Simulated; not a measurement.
# Ti4Li4O6, PBE: a self-consistent calculation at fixed positions

Program: an electronic-structure code (development build), plane waves with its own PAW datasets. The cell is a known structure type with other elements put in, at an estimated volume. It was generated, and needn't be a real material.

## Input

Lengths are in Å, energies in eV and positions fractional. Keys for the starting density, mixing and convergence are left out.

```yaml
crystal:
  lattice:
    - [5.42959939, 0.0, 0.0]
    - [0.0, 5.55274419, 0.0]
    - [-2.54022237, 0.0, 4.86934282]
  atoms:
    - { symbol: Ti, position: [0.335, 0.122, 0.073] }
    - { symbol: Ti, position: [0.665, 0.622, 0.427] }
    - { symbol: Ti, position: [0.665, 0.878, 0.927] }
    - { symbol: Ti, position: [0.335, 0.378, 0.573] }
    - { symbol: Li, position: [0.152, 0.846, 0.411] }
    - { symbol: Li, position: [0.848, 0.346, 0.089] }
    - { symbol: Li, position: [0.848, 0.154, 0.589] }
    - { symbol: Li, position: [0.152, 0.654, 0.911] }
    - { symbol: O, position: [0.372, 0.425, 0.247] }
    - { symbol: O, position: [0.628, 0.925, 0.253] }
    - { symbol: O, position: [0.628, 0.575, 0.753] }
    - { symbol: O, position: [0.372, 0.075, 0.747] }
    - { symbol: O, position: [0.0, 0.0, 0.0] }
    - { symbol: O, position: [0.0, 0.5, 0.5] }
kpoints:
  mp_grid: { grid: [4, 3, 4], shift: [0.0, 0.5, 0.0] }
magnetization:
  spin_polarized: false
scf:
  occupations: { method: fermi_dirac }
hamiltonian:
  pseudopotentials: { kind: paw }
  xc: pbe
basis:
  ecutwfc: 420
```

## Result

- Free energy: -14230.1385 eV per cell, -1016.4385 eV per atom (its zero depends on the PAW datasets)
- Energy extrapolated to zero smearing: -14230.0085 eV per cell
- Valence electrons: 96
- k-points at the start of the run: 20
- Spin: not polarised

Electrons near each atom are the smooth valence density's integral over a sphere (radii in Å: Ti 1.40, Li 1.40, O 0.95). The spheres may overlap, only waves up to 11 Å⁻¹ are summed, and the values aren't ionic charges.

| Atom | Electrons |
|---|---|
| Ti 1 | 12.59 |
| Ti 2 | 12.59 |
| Ti 3 | 12.59 |
| Ti 4 | 12.59 |
| Li 5 | 2.99 |
| Li 6 | 2.99 |
| Li 7 | 2.99 |
| Li 8 | 2.99 |
| O 9 | 5.87 |
| O 10 | 5.87 |
| O 11 | 5.87 |
| O 12 | 5.87 |
| O 13 | 5.83 |
| O 14 | 5.83 |

Long-wave Fourier components of the smooth valence density, as its integral over the cell times exp(-iG·r), in electrons:

| h k l | d, Å | Re | Im |
|---|---|---|---|
| 1 0 0 | 4.814 | -18.5 | 0.00 |
| 0 1 1 | 3.661 | 27.2 | 0.00 |
| 0 1 -1 | 3.661 | 27.2 | 0.00 |
| 1 1 0 | 3.637 | -21.1 | 0.00 |
| 1 -1 0 | 3.637 | 21.1 | 0.00 |
| 1 1 -1 | 3.574 | -4.36 | 0.00 |
| 1 -1 -1 | 3.574 | -4.36 | 0.00 |
| 0 2 0 | 2.776 | 17.2 | 0.00 |
| 1 0 -2 | 2.743 | 27.1 | 0.00 |
| 1 1 1 | 2.522 | -0.65 | 0.00 |
| 1 -1 1 | 2.522 | -0.65 | 0.00 |
| 1 1 -2 | 2.459 | -6.18 | 0.00 |
| 1 -1 -2 | 2.459 | 6.18 | 0.00 |
| 2 1 -1 | 2.438 | 9.75 | 0.00 |

This state isn't known to be the ground state.
